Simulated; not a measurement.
# Si2Ca4Ir4, HSE06: a self-consistent calculation at fixed positions

Program: an electronic-structure code (development build), plane waves with its own PAW datasets. The cell is strained, with displaced atoms. It was generated, and needn't be a real material.

## Input

Lengths are in Å, energies in eV and positions fractional. Keys for the starting density, mixing and convergence are left out.

```yaml
crystal:
  lattice:
    - [4.834098, 2.890495, -0.055685]
    - [4.870828, -2.951384, -0.026836]
    - [1.362434, 0.027427, -7.176085]
  atoms:
    - { symbol: Si, position: [0.572458, 0.423596, 0.762141] }
    - { symbol: Si, position: [0.433222, 0.558362, 0.244577] }
    - { symbol: Ca, position: [0.719959, 0.995173, 0.134942] }
    - { symbol: Ca, position: [0.026419, 0.272675, 0.350776] }
    - { symbol: Ca, position: [0.272013, 0.008802, 0.863752] }
    - { symbol: Ca, position: [0.992536, 0.725628, 0.642906] }
    - { symbol: Ir, position: [0.768019, 0.501751, 0.98889] }
    - { symbol: Ir, position: [0.491122, 0.221807, 0.509297] }
    - { symbol: Ir, position: [0.218814, 0.513856, 0.998676] }
    - { symbol: Ir, position: [0.492386, 0.767102, 0.496923] }
kpoints:
  mp_grid: { grid: [2, 2, 2], shift: [0, 0, 0] }
magnetization:
  spin_polarized: false
scf:
  occupations: { method: fermi_dirac, width: 0.0753 }
hamiltonian:
  pseudopotentials: { kind: paw }
  xc: hse06
basis:
  ecutwfc: 420
```

## Result

The hybrid ran on the mesh above. Its free energy and density were then corrected to a 4×4×3 mesh, by adding the change that a PBE run showed between the two meshes.

- Free energy: -56298.2698 eV per cell, -5629.8270 eV per atom (its zero depends on the PAW datasets)
- Valence electrons: 116
- k-points at the start of the run: 8
- Spin: not polarised

Electrons near each atom are the smooth valence density's integral over a sphere (radii in Å: Si 1.40, Ca 1.40, Ir 1.40). The spheres may overlap, only waves up to 11 Å⁻¹ are summed, and the values aren't ionic charges.

| Atom | Electrons |
|---|---|
| Si 1 | 3.84 |
| Si 2 | 3.74 |
| Ca 3 | 8.52 |
| Ca 4 | 8.51 |
| Ca 5 | 8.54 |
| Ca 6 | 8.54 |
| Ir 7 | 16.24 |
| Ir 8 | 16.10 |
| Ir 9 | 16.24 |
| Ir 10 | 16.10 |

Long-wave Fourier components of the smooth valence density, as its integral over the cell times exp(-iG·r), in electrons:

| h k l | d, Å | Re | Im |
|---|---|---|---|
| 0 0 1 | 7.164 | 1.20 | 1.66 |
| 0 1 0 | 5.011 | -15.5 | 1.05 |
| 1 0 0 | 4.947 | -15.4 | -2.18 |
| 1 1 0 | 4.759 | -9.29 | 0.04 |
| 1 1 1 | 4.377 | 0.70 | 0.58 |
| 0 1 1 | 4.300 | -27.5 | -0.05 |
| 1 0 1 | 4.298 | 26.7 | 1.89 |
| 0 1 -1 | 3.936 | -10.5 | 1.48 |
| 1 0 -1 | 3.877 | 11.9 | 2.09 |
| 1 1 -1 | 3.650 | 1.62 | -0.37 |
| 0 0 2 | 3.582 | 38.2 | 0.92 |
| 1 1 2 | 3.175 | 18.6 | -0.07 |
| 1 0 2 | 3.066 | -6.82 | 0.21 |
| 0 1 2 | 3.053 | -6.39 | -0.04 |

This state isn't known to be the ground state.
